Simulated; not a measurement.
# Au4Ba2P8, a composed functional: a self-consistent calculation at fixed positions

Program: an electronic-structure code (development build), plane waves with its own PAW datasets. The cell is strained, with displaced atoms. It was generated, and needn't be a real material.

## Input

Lengths are in Å, energies in eV and positions fractional. Keys for the starting density, mixing and convergence are left out.

```yaml
crystal:
  lattice:
    - [-3.361889, 4.568835, 0.025766]
    - [3.340977, 0.048105, 10.755695]
    - [3.294765, 4.519501, 0.033314]
  atoms:
    - { symbol: Au, position: [0.286418, 0.575108, 0.954092] }
    - { symbol: Au, position: [0.968799, 0.927341, 0.284062] }
    - { symbol: Au, position: [0.72244, 0.420919, 0.024639] }
    - { symbol: Au, position: [0.041852, 0.074127, 0.718286] }
    - { symbol: Ba, position: [0.1172, 0.251098, 0.115909] }
    - { symbol: Ba, position: [0.884654, 0.750149, 0.871702] }
    - { symbol: P, position: [0.123278, 0.598215, 0.397357] }
    - { symbol: P, position: [0.480773, 0.59718, 0.498452] }
    - { symbol: P, position: [0.491227, 0.906804, 0.477978] }
    - { symbol: P, position: [0.387071, 0.903499, 0.122489] }
    - { symbol: P, position: [0.884201, 0.408971, 0.603825] }
    - { symbol: P, position: [0.514725, 0.40081, 0.494112] }
    - { symbol: P, position: [0.491826, 0.089335, 0.521939] }
    - { symbol: P, position: [0.607147, 0.095685, 0.87315] }
kpoints:
  mp_grid: { grid: [4, 2, 4], shift: [0.0, 0.5, 0.5] }
magnetization:
  spin_polarized: false
scf:
  occupations: { method: fermi_dirac }
  lower_state_search: "off"
hamiltonian:
  pseudopotentials: { kind: paw }
  xc: { exchange: r2scan, correlation: pbe }
basis:
  ecutwfc: 500
```

## Result

- Free energy: -70655.4731 eV per cell, -5046.8195 eV per atom (its zero depends on the PAW datasets)
- Energy extrapolated to zero smearing: -70655.4707 eV per cell
- Valence electrons: 136
- k-points at the start of the run: 16
- Spin: not polarised

Electrons near each atom are the smooth valence density's integral over a sphere (radii in Å: Au 1.40, Ba 1.40, P 1.39). The spheres may overlap, only waves up to 11 Å⁻¹ are summed, and the values aren't ionic charges.

| Atom | Electrons |
|---|---|
| Au 1 | 17.94 |
| Au 2 | 17.93 |
| Au 3 | 17.99 |
| Au 4 | 17.95 |
| Ba 5 | 7.31 |
| Ba 6 | 7.31 |
| P 7 | 4.72 |
| P 8 | 4.70 |
| P 9 | 4.79 |
| P 10 | 4.75 |
| P 11 | 4.78 |
| P 12 | 4.59 |
| P 13 | 4.84 |
| P 14 | 4.68 |

Long-wave Fourier components of the smooth valence density, as its integral over the cell times exp(-iG·r), in electrons:

| h k l | d, Å | Re | Im |
|---|---|---|---|
| 0 1 0 | 10.751 | 0.52 | -0.32 |
| 0 2 0 | 5.376 | 35.0 | 0.38 |
| 1 0 0 | 5.252 | 20.0 | -1.64 |
| 1 -1 0 | 5.237 | 16.1 | -0.87 |
| 0 1 1 | 5.187 | -17.3 | -2.84 |
| 0 0 1 | 5.164 | 19.1 | 2.43 |
| 1 0 1 | 4.543 | 2.17 | 0.57 |
| 1 1 0 | 4.329 | 31.6 | -1.28 |
| 1 -2 0 | 4.305 | 31.6 | -1.69 |
| 0 2 1 | 4.298 | 30.0 | 1.65 |
| 0 1 -1 | 4.258 | -30.7 | 0.64 |
| 1 1 1 | 4.205 | 14.9 | -0.58 |
| 1 -1 1 | 4.165 | -14.5 | 0.40 |
| 0 3 0 | 3.584 | 2.41 | -0.27 |

This state isn't known to be the ground state.
